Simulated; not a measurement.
# Zn2Na2SbP, a composed functional: a self-consistent calculation at fixed positions

Program: an electronic-structure code (development build), plane waves with its own PAW datasets. The cell is a crystal's, with a point defect. It was generated, and needn't be a real material.

## Input

Lengths are in Å, energies in eV and positions fractional. Keys for the starting density, mixing and convergence are left out.

```yaml
crystal:
  lattice:
    - [4.345431, -0.009746, -0.095011]
    - [-0.009746, 4.262743, -0.046077]
    - [-0.160277, -0.07773, 7.175101]
  atoms:
    - { symbol: Zn, position: [0.764337, 0.249523, 0.504685] }
    - { symbol: Zn, position: [0.259912, 0.7529, 0.499417] }
    - { symbol: Na, position: [0.255663, 0.239862, 0.144198] }
    - { symbol: Na, position: [0.758412, 0.723917, 0.841652] }
    - { symbol: Sb, position: [0.258257, 0.242181, 0.720574] }
    - { symbol: P, position: [0.749643, 0.749935, 0.280697] }
kpoints:
  mp_grid: { grid: [3, 3, 2], shift: [0, 0, 0] }
magnetization:
  spin_polarized: false
scf:
  occupations: { method: fermi_dirac }
hamiltonian:
  pseudopotentials: { kind: paw }
  xc:
    exchange: pbe
    correlation: pbe
    exx: { coeff: 0.336, omega: 0.307 }
basis:
  ecutwfc: 420
```

## Result

The hybrid ran on the mesh above. Its free energy and density were then corrected to a 4×4×3 mesh, by adding the change that a PBE run showed between the two meshes.

- Free energy: -16859.7294 eV per cell, -2809.9549 eV per atom (its zero depends on the PAW datasets)
- Valence electrons: 62
- k-points at the start of the run: 10
- Spin: not polarised

Electrons near each atom are the smooth valence density's integral over a sphere (radii in Å: Zn 1.40, Na 1.40, Sb 1.40, P 1.39). The spheres may overlap, only waves up to 11 Å⁻¹ are summed, and the values aren't ionic charges.

| Atom | Electrons |
|---|---|
| Zn 1 | 11.19 |
| Zn 2 | 11.19 |
| Na 3 | 8.23 |
| Na 4 | 8.28 |
| Sb 5 | 13.37 |
| P 6 | 4.36 |

Long-wave Fourier components of the smooth valence density, as its integral over the cell times exp(-iG·r), in electrons:

| h k l | d, Å | Re | Im |
|---|---|---|---|
| 0 0 1 | 7.169 | -15.8 | 9.76 |
| 1 0 0 | 4.342 | -0.22 | -8.24 |
| 0 1 0 | 4.262 | 0.01 | -8.27 |
| 1 0 -1 | 3.789 | -1.25 | 0.89 |
| 0 1 -1 | 3.699 | -2.30 | 1.67 |
| 1 0 1 | 3.643 | 0.71 | 0.91 |
| 0 1 1 | 3.629 | 0.85 | -0.02 |
| 0 0 2 | 3.584 | 1.83 | -3.67 |
| 1 -1 0 | 3.050 | 7.09 | -1.84 |
| 1 1 0 | 3.034 | -7.24 | -2.35 |
| 1 1 -1 | 2.842 | -22.5 | 7.78 |
| 1 0 -2 | 2.826 | 15.9 | 4.68 |
| 1 -1 -1 | 2.822 | 20.4 | -8.89 |
| 1 -1 1 | 2.791 | 23.2 | 4.63 |

This state isn't known to be the ground state.
